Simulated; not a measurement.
# Br6K2Ti, r2SCAN with spin-orbit coupling: a self-consistent calculation at fixed positions

Program: an electronic-structure code (development build), plane waves with its own PAW datasets. The cell is a known structure type with other elements put in, at an estimated volume. It was generated, and needn't be a real material.

## Input

Lengths are in Å, energies in eV and positions fractional. Keys for the starting density, mixing and convergence are left out.

```yaml
crystal:
  lattice:
    - [0.0, 5.093101, 5.093101]
    - [5.093101, 0.0, 5.093101]
    - [5.093101, 5.093101, 0.0]
  atoms:
    - { symbol: Br, position: [0.76, 0.24, 0.24] }
    - { symbol: Br, position: [0.24, 0.76, 0.24] }
    - { symbol: Br, position: [0.24, 0.76, 0.76] }
    - { symbol: Br, position: [0.76, 0.24, 0.76] }
    - { symbol: Br, position: [0.24, 0.24, 0.76] }
    - { symbol: Br, position: [0.76, 0.76, 0.24] }
    - { symbol: K, position: [0.25, 0.25, 0.25] }
    - { symbol: K, position: [0.75, 0.75, 0.75] }
    - { symbol: Ti, position: [0.0, 0.0, 0.0] }
kpoints:
  mp_grid: { grid: [3, 3, 3], shift: [0.0, 0.0, 0.0] }
magnetization:
  noncollinear: true
  spin_orbit: true
scf:
  occupations: { method: fermi_dirac }
hamiltonian:
  pseudopotentials: { kind: paw_fr }
  xc: r2scan
basis:
  ecutwfc: 500
```

## Result

- Free energy: -22338.9304 eV per cell, -2482.1034 eV per atom (its zero depends on the PAW datasets)
- Energy extrapolated to zero smearing: -22338.9303 eV per cell
- Valence electrons: 72
- k-points at the start of the run: 4
- Spin: spinor wavefunctions, with every site's spin moment under 0.01 μB

Electrons near each atom are the smooth valence density's integral over a sphere (radii in Å: Br 1.40, K 1.40, Ti 1.40). The spheres may overlap, only waves up to 11 Å⁻¹ are summed, and the values aren't ionic charges.

| Atom | Electrons |
|---|---|
| Br 1 | 6.16 |
| Br 2 | 6.16 |
| Br 3 | 6.16 |
| Br 4 | 6.16 |
| Br 5 | 6.16 |
| Br 6 | 6.16 |
| K 7 | 7.79 |
| K 8 | 7.79 |
| Ti 9 | 11.05 |

Long-wave Fourier components of the smooth valence density, as the integral over the cell of the density times exp(-iG·r), in electrons:

| h k l | d, Å | Re | Im |
|---|---|---|---|
| 0 0 1 | 5.881 | 12.2 | 0.00 |
| 0 1 0 | 5.881 | 12.2 | 0.00 |
| 1 0 0 | 5.881 | 12.2 | 0.00 |
| 1 1 1 | 5.881 | 12.2 | 0.00 |
| 0 1 1 | 5.093 | 6.16 | 0.00 |
| 1 0 1 | 5.093 | 6.16 | 0.00 |
| 1 1 0 | 5.093 | 6.16 | 0.00 |
| 0 1 -1 | 3.601 | 12.1 | 0.00 |
| 1 0 -1 | 3.601 | 12.1 | 0.00 |
| 1 1 2 | 3.601 | 12.1 | 0.00 |
| 1 2 1 | 3.601 | 12.1 | 0.00 |
| 1 -1 0 | 3.601 | 12.1 | 0.00 |
| 2 1 1 | 3.601 | 12.1 | 0.00 |
| 0 1 2 | 3.071 | 6.87 | 0.00 |

This state isn't known to be the ground state.
